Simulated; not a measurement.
# Pd4Ge4H4Se2, PBE: a self-consistent calculation at fixed positions

Program: an electronic-structure code (development build), plane waves with its own PAW datasets. The cell is a stack of two films. It was generated, and needn't be a real material.

## Input

Lengths are in Å, energies in eV and positions fractional. Keys for the starting density, mixing and convergence are left out.

```yaml
crystal:
  lattice:
    - [4.563867, 0.043427, 0.058866]
    - [0.043427, 4.693746, 0.009269]
    - [0.14853, 0.023388, 11.667836]
  atoms:
    - { symbol: Pd, position: [0.484152, 0.515783, 0.447986] }
    - { symbol: Pd, position: [0.794476, 0.7789, 0.195861] }
    - { symbol: Pd, position: [0.259113, 0.054615, 0.293327] }
    - { symbol: Pd, position: [0.951233, 0.264057, 0.052903] }
    - { symbol: Ge, position: [0.773723, 0.271399, 0.270678] }
    - { symbol: Ge, position: [0.430944, 0.090465, 0.034634] }
    - { symbol: Ge, position: [0.982193, 0.711196, 0.442342] }
    - { symbol: Ge, position: [0.348512, 0.586476, 0.200904] }
    - { symbol: H, position: [0.1748, 0.232128, 0.596915] }
    - { symbol: H, position: [0.712964, 0.784915, 0.792356] }
    - { symbol: H, position: [0.674642, 0.748871, 0.576725] }
    - { symbol: H, position: [0.17055, 0.252156, 0.803145] }
    - { symbol: Se, position: [0.665802, 0.293464, 0.686286] }
    - { symbol: Se, position: [0.195713, 0.734978, 0.910802] }
kpoints:
  mp_grid: { grid: [4, 4, 2], shift: [0.0, 0.5, 0.5] }
magnetization:
  spin_polarized: false
scf:
  occupations: { method: fermi_dirac }
  lower_state_search: "off"
hamiltonian:
  pseudopotentials: { kind: paw }
  xc: pbe
basis:
  ecutwfc: 420
```

## Result

- Free energy: -56066.6062 eV per cell, -4004.7576 eV per atom (its zero depends on the PAW datasets)
- Energy extrapolated to zero smearing: -56066.5273 eV per cell
- Valence electrons: 164
- k-points at the start of the run: 16
- Spin: not polarised

Electrons near each atom are the smooth valence density's integral over a sphere (radii in Å: Pd 1.40, Ge 1.40, H 0.66, Se 1.40). The spheres may overlap, only waves up to 11 Å⁻¹ are summed, and the values aren't ionic charges.

| Atom | Electrons |
|---|---|
| Pd 1 | 17.26 |
| Pd 2 | 17.58 |
| Pd 3 | 17.45 |
| Pd 4 | 17.28 |
| Ge 5 | 13.20 |
| Ge 6 | 12.90 |
| Ge 7 | 12.75 |
| Ge 8 | 13.18 |
| H 9 | 0.44 |
| H 10 | 0.42 |
| H 11 | 0.50 |
| H 12 | 0.43 |
| Se 13 | 14.52 |
| Se 14 | 14.70 |

Long-wave Fourier components of the smooth valence density, as its integral over the cell times exp(-iG·r), in electrons:

| h k l | d, Å | Re | Im |
|---|---|---|---|
| 0 0 1 | 11.665 | 10.0 | -53.1 |
| 0 0 2 | 5.832 | -6.84 | -0.86 |
| 0 1 0 | 4.693 | -8.56 | -3.78 |
| 1 0 0 | 4.562 | -3.45 | -0.10 |
| 0 1 1 | 4.359 | 25.3 | -10.6 |
| 0 1 -1 | 4.348 | 12.9 | -1.65 |
| 1 0 1 | 4.286 | 9.76 | -14.4 |
| 1 0 -1 | 4.212 | 13.4 | -7.37 |
| 0 0 3 | 3.888 | 6.33 | 2.43 |
| 0 1 2 | 3.663 | -28.3 | 4.37 |
| 0 1 -2 | 3.650 | 13.7 | 7.59 |
| 1 0 2 | 3.639 | 31.1 | -10.4 |
| 1 0 -2 | 3.550 | -19.4 | -19.2 |
| 1 1 0 | 3.302 | 23.7 | 0.50 |

This state isn't known to be the ground state.
